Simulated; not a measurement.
# Mn4O8H4, LDA: a self-consistent calculation at fixed positions

Program: an electronic-structure code (development build), plane waves with its own PAW datasets. The cell is a slab in vacuum. It was generated, and needn't be a real material.

## Input

Lengths are in Å, energies in eV and positions fractional. Keys for the starting density, mixing and convergence are left out.

```yaml
crystal:
  lattice:
    - [5.265433, 0.0, 0.0]
    - [0.175099, -5.342115, 0.0]
    - [0.0, 0.0, 16.134088]
  atoms:
    - { symbol: Mn, position: [0.012194, 0.656353, 0.074724] }
    - { symbol: Mn, position: [0.511908, 0.131513, 0.072496] }
    - { symbol: Mn, position: [0.987451, 0.911768, 0.218482] }
    - { symbol: Mn, position: [0.474575, 0.457435, 0.218669] }
    - { symbol: O, position: [0.113862, 0.623596, 0.186513] }
    - { symbol: O, position: [0.633455, 0.759809, 0.258755] }
    - { symbol: O, position: [0.868123, 0.964054, 0.111744] }
    - { symbol: O, position: [0.382518, 0.830095, 0.036603] }
    - { symbol: O, position: [0.110496, 0.319073, 0.034822] }
    - { symbol: O, position: [0.630028, 0.474512, 0.108281] }
    - { symbol: O, position: [0.867309, 0.2627, 0.254455] }
    - { symbol: O, position: [0.382428, 0.099857, 0.182053] }
    - { symbol: H, position: [0.040818, 0.183484, 0.064298] }
    - { symbol: H, position: [0.506983, 0.607195, 0.077586] }
    - { symbol: H, position: [0.978904, 0.393509, 0.229892] }
    - { symbol: H, position: [0.466967, 0.988686, 0.207576] }
kpoints:
  mp_grid: { grid: [4, 4, 1], shift: [0.5, 0.5, 0.0] }
magnetization:
  spin_polarized: false
scf:
  occupations: { method: fermi_dirac }
  lower_state_search: "off"
hamiltonian:
  pseudopotentials: { kind: paw }
  xc: lda
basis:
  ecutwfc: 420
```

## Result

- Free energy: -19858.7898 eV per cell, -1241.1744 eV per atom (its zero depends on the PAW datasets)
- Energy extrapolated to zero smearing: -19858.4397 eV per cell
- Valence electrons: 112
- k-points at the start of the run: 8
- Spin: not polarised

Electrons near each atom are the smooth valence density's integral over a sphere (radii in Å: Mn 1.40, O 0.95, H 0.66). The spheres may overlap, only waves up to 11 Å⁻¹ are summed, and the values aren't ionic charges.

| Atom | Electrons |
|---|---|
| Mn 1 | 14.85 |
| Mn 2 | 14.81 |
| Mn 3 | 15.23 |
| Mn 4 | 14.55 |
| O 5 | 5.70 |
| O 6 | 5.46 |
| O 7 | 5.63 |
| O 8 | 5.52 |
| O 9 | 5.76 |
| O 10 | 5.73 |
| O 11 | 5.69 |
| O 12 | 5.94 |
| H 13 | 1.11 |
| H 14 | 0.87 |
| H 15 | 0.97 |
| H 16 | 1.47 |

Long-wave Fourier components of the smooth valence density, as its integral over the cell times exp(-iG·r), in electrons:

| h k l | d, Å | Re | Im |
|---|---|---|---|
| 0 0 1 | 16.134 | 59.3 | -77.8 |
| 0 0 2 | 8.067 | -16.3 | -59.1 |
| 0 0 3 | 5.378 | -16.1 | -6.28 |
| 0 1 0 | 5.342 | 0.69 | 4.76 |
| 1 0 0 | 5.263 | 0.30 | 0.49 |
| 0 1 1 | 5.071 | 5.90 | 1.89 |
| 0 1 -1 | 5.071 | -2.75 | 1.16 |
| 1 0 1 | 5.003 | 4.02 | -5.07 |
| 1 0 -1 | 5.003 | -4.08 | -4.32 |
| 0 1 2 | 4.454 | 4.74 | -4.19 |
| 0 1 -2 | 4.454 | -0.44 | -1.75 |
| 1 0 2 | 4.408 | -2.45 | -7.38 |
| 1 0 -2 | 4.408 | 1.30 | -7.26 |
| 0 0 4 | 4.034 | 16.7 | -9.48 |

This state isn't known to be the ground state.
